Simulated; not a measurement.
# HSi2CaSO4Zn, PBE: a self-consistent calculation at fixed positions

Program: an electronic-structure code (development build), plane waves with its own PAW datasets. The cell is a stack of two films. It was generated, and needn't be a real material.

## Input

Lengths are in Å, energies in eV and positions fractional. Keys for the starting density, mixing and convergence are left out.

```yaml
crystal:
  lattice:
    - [4.482898, -0.085717, 0.041369]
    - [-2.315682, 4.010391, -0.042374]
    - [0.083117, -0.050321, 9.130338]
  atoms:
    - { symbol: H, position: [0.092586, 0.943256, 0.081621] }
    - { symbol: Si, position: [0.835472, 0.322595, 0.275907] }
    - { symbol: Si, position: [0.134459, 0.995006, 0.320982] }
    - { symbol: Ca, position: [0.4277, 0.645216, 0.087189] }
    - { symbol: S, position: [0.32544, 0.240702, 0.878898] }
    - { symbol: O, position: [0.978818, 0.052903, 0.822809] }
    - { symbol: O, position: [0.595993, 0.891086, 0.532652] }
    - { symbol: O, position: [0.425777, 0.050901, 0.835162] }
    - { symbol: O, position: [0.453668, 0.607145, 0.818542] }
    - { symbol: Zn, position: [0.630996, 0.954253, 0.757335] }
kpoints:
  mp_grid: { grid: [5, 5, 2], shift: [0.5, 0.5, 0.5] }
magnetization:
  spin_polarized: false
scf:
  occupations: { method: fermi_dirac }
  lower_state_search: "off"
hamiltonian:
  pseudopotentials: { kind: paw }
  xc: pbe
basis:
  ecutwfc: 420
```

## Result

- Free energy: -9573.9399 eV per cell, -957.3940 eV per atom (its zero depends on the PAW datasets)
- Energy extrapolated to zero smearing: -9573.8816 eV per cell
- Valence electrons: 61
- k-points at the start of the run: 25
- Spin: not polarised

Electrons near each atom are the smooth valence density's integral over a sphere (radii in Å: H 0.66, Si 1.40, Ca 1.40, S 1.32, O 0.95, Zn 1.40). The spheres may overlap, only waves up to 11 Å⁻¹ are summed, and the values aren't ionic charges.

| Atom | Electrons |
|---|---|
| H 1 | 0.59 |
| Si 2 | 3.00 |
| Si 3 | 2.85 |
| Ca 4 | 8.53 |
| S 5 | 10.34 |
| O 6 | 6.38 |
| O 7 | 5.35 |
| O 8 | 6.87 |
| O 9 | 6.20 |
| Zn 10 | 16.93 |

Long-wave Fourier components of the smooth valence density, as its integral over the cell times exp(-iG·r), in electrons:

| h k l | d, Å | Re | Im |
|---|---|---|---|
| 0 0 1 | 9.129 | 13.1 | 20.0 |
| 0 0 2 | 4.564 | -13.6 | 10.5 |
| 0 1 0 | 3.965 | 16.5 | 6.42 |
| 1 -1 0 | 3.965 | 2.53 | 19.4 |
| 1 0 0 | 3.839 | -19.7 | 0.49 |
| 1 -1 1 | 3.665 | -2.78 | 1.59 |
| 0 1 -1 | 3.651 | -3.97 | -16.2 |
| 0 1 1 | 3.623 | -3.38 | 14.5 |
| 1 -1 -1 | 3.609 | 14.8 | -0.18 |
| 1 0 1 | 3.552 | -8.39 | -19.0 |
| 1 0 -1 | 3.526 | -0.03 | 2.21 |
| 0 0 3 | 3.043 | -18.7 | -10.8 |
| 1 -1 2 | 3.025 | 7.16 | 0.42 |
| 0 1 -2 | 3.009 | -16.7 | -4.27 |

This state isn't known to be the ground state.
